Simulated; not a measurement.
# Co8B2Pr2, PBE: a self-consistent calculation at fixed positions

Program: an electronic-structure code (development build), plane waves with its own PAW datasets. The cell is strained, with displaced atoms. It was generated, and needn't be a real material.

## Input

Lengths are in Å, energies in eV and positions fractional. Keys for the starting density, mixing and convergence are left out.

```yaml
crystal:
  lattice:
    - [5.045593, 0.006427, -0.011001]
    - [-2.517231, 4.380211, 0.007835]
    - [-0.014806, 0.003628, 6.836319]
  atoms:
    - { symbol: Co, position: [0.320934, 0.663232, 0.984184] }
    - { symbol: Co, position: [0.657877, 0.311503, 0.019041] }
    - { symbol: B, position: [0.344353, 0.635228, 0.503087] }
    - { symbol: B, position: [0.654767, 0.329114, 0.464168] }
    - { symbol: Co, position: [0.457752, 0.007084, 0.274519] }
    - { symbol: Co, position: [0.54392, 0.538669, 0.27459] }
    - { symbol: Co, position: [0.954865, 0.49108, 0.281681] }
    - { symbol: Co, position: [0.03641, 0.541588, 0.714282] }
    - { symbol: Co, position: [0.472908, 0.482394, 0.725573] }
    - { symbol: Co, position: [0.53454, 0.992708, 0.72906] }
    - { symbol: Pr, position: [0.014414, 0.993209, 0.984399] }
    - { symbol: Pr, position: [0.928034, 0.006218, 0.489561] }
kpoints:
  mp_grid: { grid: [4, 4, 3], shift: [0.5, 0.0, 0.0] }
magnetization:
  spin_polarized: false
scf:
  occupations: { method: fermi_dirac }
  lower_state_search: "off"
hamiltonian:
  pseudopotentials: { kind: paw }
  xc: pbe
basis:
  ecutwfc: 420
```

## Result

- Free energy: -55190.4057 eV per cell, -4599.2005 eV per atom (its zero depends on the PAW datasets)
- Energy extrapolated to zero smearing: -55189.9797 eV per cell
- Valence electrons: 168
- k-points at the start of the run: 24
- Spin: not polarised

Electrons near each atom are the smooth valence density's integral over a sphere (radii in Å: Co 1.39, B 1.15, Pr 1.40). The spheres may overlap, only waves up to 11 Å⁻¹ are summed, and the values aren't ionic charges.

| Atom | Electrons |
|---|---|
| Co 1 | 17.03 |
| Co 2 | 17.06 |
| B 3 | 3.07 |
| B 4 | 3.35 |
| Co 5 | 17.26 |
| Co 6 | 17.41 |
| Co 7 | 17.43 |
| Co 8 | 17.09 |
| Co 9 | 17.13 |
| Co 10 | 17.10 |
| Pr 11 | 10.55 |
| Pr 12 | 10.76 |

Long-wave Fourier components of the smooth valence density, as its integral over the cell times exp(-iG·r), in electrons:

| h k l | d, Å | Re | Im |
|---|---|---|---|
| 0 0 1 | 6.836 | 10.4 | -0.53 |
| 0 1 0 | 4.383 | -26.8 | 3.61 |
| 1 0 0 | 4.378 | -29.2 | 3.63 |
| 1 -1 0 | 4.368 | -29.6 | -0.78 |
| 1 0 -1 | 3.692 | -18.1 | -5.28 |
| 0 1 1 | 3.692 | -8.22 | -0.53 |
| 0 1 -1 | 3.688 | -0.51 | -1.63 |
| 1 -1 -1 | 3.688 | 6.22 | -3.68 |
| 1 0 1 | 3.681 | 1.24 | -4.45 |
| 1 -1 1 | 3.674 | -22.3 | -3.38 |
| 0 0 2 | 3.418 | -33.2 | 2.36 |
| 1 0 -2 | 2.698 | 18.2 | -1.38 |
| 1 -1 -2 | 2.698 | 16.4 | 3.23 |
| 0 1 2 | 2.697 | 14.9 | -2.32 |

This state isn't known to be the ground state.
